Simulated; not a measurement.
# Sr2H2S2, PBE: a self-consistent calculation at fixed positions

Program: an electronic-structure code (development build), plane waves with its own PAW datasets. The cell is a known structure type with other elements put in, at an estimated volume. It was generated, and needn't be a real material.

## Input

Lengths are in Å, energies in eV and positions fractional. Keys for the starting density, mixing and convergence are left out.

```yaml
crystal:
  lattice:
    - [4.101236, 0.0, 0.0]
    - [0.0, 4.101236, 0.0]
    - [0.0, 0.0, 7.028211]
  atoms:
    - { symbol: Sr, position: [0.0, 0.5, 0.155] }
    - { symbol: Sr, position: [0.5, 0.0, 0.845] }
    - { symbol: H, position: [0.0, 0.0, 0.0] }
    - { symbol: H, position: [0.5, 0.5, 0.0] }
    - { symbol: S, position: [0.0, 0.5, 0.68] }
    - { symbol: S, position: [0.5, 0.0, 0.32] }
kpoints:
  mp_grid: { grid: [5, 5, 3], shift: [0.0, 0.0, 0.0] }
magnetization:
  spin_polarized: false
scf:
  occupations: { method: fermi_dirac }
  lower_state_search: "off"
hamiltonian:
  pseudopotentials: { kind: paw }
  xc: pbe
basis:
  ecutwfc: 420
```

## Result

- Free energy: -8928.0759 eV per cell, -1488.0127 eV per atom (its zero depends on the PAW datasets)
- Energy extrapolated to zero smearing: -8927.9979 eV per cell
- Valence electrons: 34
- k-points at the start of the run: 12
- Spin: not polarised

Electrons near each atom are the smooth valence density's integral over a sphere (radii in Å: Sr 1.40, H 0.66, S 1.32). The spheres may overlap, only waves up to 11 Å⁻¹ are summed, and the values aren't ionic charges.

| Atom | Electrons |
|---|---|
| Sr 1 | 8.10 |
| Sr 2 | 8.10 |
| H 3 | 0.66 |
| H 4 | 0.66 |
| S 5 | 5.07 |
| S 6 | 5.07 |

Long-wave Fourier components of the smooth valence density, as its integral over the cell times exp(-iG·r), in electrons:

| h k l | d, Å | Re | Im |
|---|---|---|---|
| 0 0 1 | 7.028 | 6.87 | 0.00 |
| 0 1 1 | 3.542 | 0.00 | 3.05 |
| 0 1 -1 | 3.542 | 0.00 | -3.05 |
| 1 0 1 | 3.542 | 0.00 | -3.05 |
| 1 0 -1 | 3.542 | 0.00 | 3.05 |
| 0 0 2 | 3.514 | -6.64 | 0.00 |
| 1 1 0 | 2.900 | -12.2 | 0.00 |
| 1 -1 0 | 2.900 | -12.2 | 0.00 |
| 1 1 1 | 2.681 | -1.44 | 0.00 |
| 1 1 -1 | 2.681 | -1.44 | 0.00 |
| 1 -1 1 | 2.681 | -1.44 | 0.00 |
| 1 -1 -1 | 2.681 | -1.44 | 0.00 |
| 0 1 2 | 2.668 | 0.00 | 10.6 |
| 0 1 -2 | 2.668 | 0.00 | -10.6 |

This state isn't known to be the ground state.
